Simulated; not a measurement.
# S2Tl3, a composed functional: a self-consistent calculation at fixed positions

Program: an electronic-structure code (development build), plane waves with its own PAW datasets. The cell is a crystal's, with a point defect. It was generated, and needn't be a real material.

## Input

Lengths are in Å, energies in eV and positions fractional. Keys for the starting density, mixing and convergence are left out.

```yaml
crystal:
  lattice:
    - [6.320759, -0.051951, -0.060814]
    - [-3.20537, 5.380314, 0.096112]
    - [-0.079443, 0.099109, 8.509498]
  atoms:
    - { symbol: S, position: [0.390519, 0.700318, 0.235069] }
    - { symbol: S, position: [0.665768, 0.354034, 0.761379] }
    - { symbol: Tl, position: [0.987004, 0.002998, 0.992741] }
    - { symbol: Tl, position: [0.699597, 0.336838, 0.263253] }
    - { symbol: Tl, position: [0.354178, 0.684531, 0.751278] }
kpoints:
  mp_grid: { grid: [4, 4, 2], shift: [0.5, 0.0, 0.5] }
magnetization:
  spin_polarized: false
scf:
  occupations: { method: fermi_dirac }
  lower_state_search: "off"
hamiltonian:
  pseudopotentials: { kind: paw }
  xc: { exchange: r2scan, correlation: pbe }
basis:
  ecutwfc: 500
```

## Result

- Free energy: -36179.0190 eV per cell, -7235.8038 eV per atom (its zero depends on the PAW datasets)
- Energy extrapolated to zero smearing: -36178.8981 eV per cell
- Valence electrons: 51
- k-points at the start of the run: 16
- Spin: not polarised

Electrons near each atom are the smooth valence density's integral over a sphere (radii in Å: S 1.32, Tl 1.40). The spheres may overlap, only waves up to 11 Å⁻¹ are summed, and the values aren't ionic charges.

| Atom | Electrons |
|---|---|
| S 1 | 4.99 |
| S 2 | 4.99 |
| Tl 3 | 11.05 |
| Tl 4 | 11.06 |
| Tl 5 | 11.06 |

Long-wave Fourier components of the smooth valence density, as its integral over the cell times exp(-iG·r), in electrons:

| h k l | d, Å | Re | Im |
|---|---|---|---|
| 0 0 1 | 8.507 | 11.7 | 0.58 |
| 1 -1 0 | 5.481 | -5.20 | 2.24 |
| 1 0 0 | 5.404 | -5.59 | 3.58 |
| 0 1 0 | 5.353 | -3.73 | 1.24 |
| 1 -1 -1 | 4.668 | 17.1 | -0.22 |
| 0 1 1 | 4.580 | 0.43 | 0.92 |
| 1 0 -1 | 4.569 | -0.82 | 1.20 |
| 1 0 1 | 4.553 | 19.0 | -1.25 |
| 1 -1 1 | 4.549 | 2.21 | 3.65 |
| 0 1 -1 | 4.483 | 18.4 | 0.47 |
| 0 0 2 | 4.253 | -17.2 | 2.32 |
| 1 -1 -2 | 3.407 | 17.1 | -0.05 |
| 0 1 2 | 3.369 | 19.5 | -1.31 |
| 1 0 -2 | 3.349 | 20.5 | -1.68 |

This state isn't known to be the ground state.
